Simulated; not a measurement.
# Dy2RhSi2, PBE: a self-consistent calculation at fixed positions

Program: an electronic-structure code (development build), plane waves with its own PAW datasets. The cell is a known structure type with other elements put in, then strained and with its atoms displaced. It was generated, and needn't be a real material.

## Input

Lengths are in Å, energies in eV and positions fractional. Keys for the starting density, mixing and convergence are left out.

```yaml
crystal:
  lattice:
    - [-0.031774, 0.109754, 4.113623]
    - [4.194948, -2.863586, 1.94472]
    - [4.262217, 2.916704, -2.012486]
  atoms:
    - { symbol: Dy, position: [0.499329, 0.707104, 0.717103] }
    - { symbol: Dy, position: [0.5227, 0.277526, 0.311618] }
    - { symbol: Rh, position: [0.982674, 0.001513, 0.009178] }
    - { symbol: Si, position: [0.811182, 0.706805, 0.294051] }
    - { symbol: Si, position: [0.213289, 0.278035, 0.711775] }
kpoints:
  mp_grid: { grid: [5, 4, 4], shift: [0.0, 0.5, 0.0] }
magnetization:
  spin_polarized: false
scf:
  occupations: { method: fermi_dirac }
  lower_state_search: "off"
hamiltonian:
  pseudopotentials: { kind: paw }
  xc: pbe
basis:
  ecutwfc: 420
```

## Result

- Free energy: -28881.8638 eV per cell, -5776.3728 eV per atom (its zero depends on the PAW datasets)
- Energy extrapolated to zero smearing: -28881.1026 eV per cell
- Valence electrons: 65
- k-points at the start of the run: 40
- Spin: not polarised

Electrons near each atom are the smooth valence density's integral over a sphere (radii in Å: Dy 1.40, Rh 1.40, Si 1.40). The spheres may overlap, only waves up to 11 Å⁻¹ are summed, and the values aren't ionic charges.

| Atom | Electrons |
|---|---|
| Dy 1 | 17.93 |
| Dy 2 | 17.94 |
| Rh 3 | 16.15 |
| Si 4 | 3.44 |
| Si 5 | 3.43 |

Long-wave Fourier components of the smooth valence density, as its integral over the cell times exp(-iG·r), in electrons:

| h k l | d, Å | Re | Im |
|---|---|---|---|
| 0 0 1 | 4.859 | 3.31 | 0.07 |
| 0 1 0 | 4.800 | 5.87 | -0.54 |
| 0 1 1 | 4.228 | -9.15 | 0.38 |
| 1 0 -1 | 3.720 | 15.2 | 2.45 |
| 1 1 0 | 3.672 | 17.2 | 1.16 |
| 1 0 0 | 3.456 | -14.8 | 3.16 |
| 1 1 -1 | 3.287 | -15.0 | -0.05 |
| 0 1 -1 | 2.942 | 33.3 | 3.83 |
| 1 -1 -1 | 2.684 | 30.9 | 1.08 |
| 1 1 1 | 2.668 | 29.2 | -1.74 |
| 1 0 -2 | 2.621 | 29.2 | 4.28 |
| 1 2 0 | 2.570 | 28.9 | 1.38 |
| 0 1 2 | 2.555 | 24.9 | -3.28 |
| 0 2 1 | 2.529 | 23.8 | -0.60 |

This state isn't known to be the ground state.
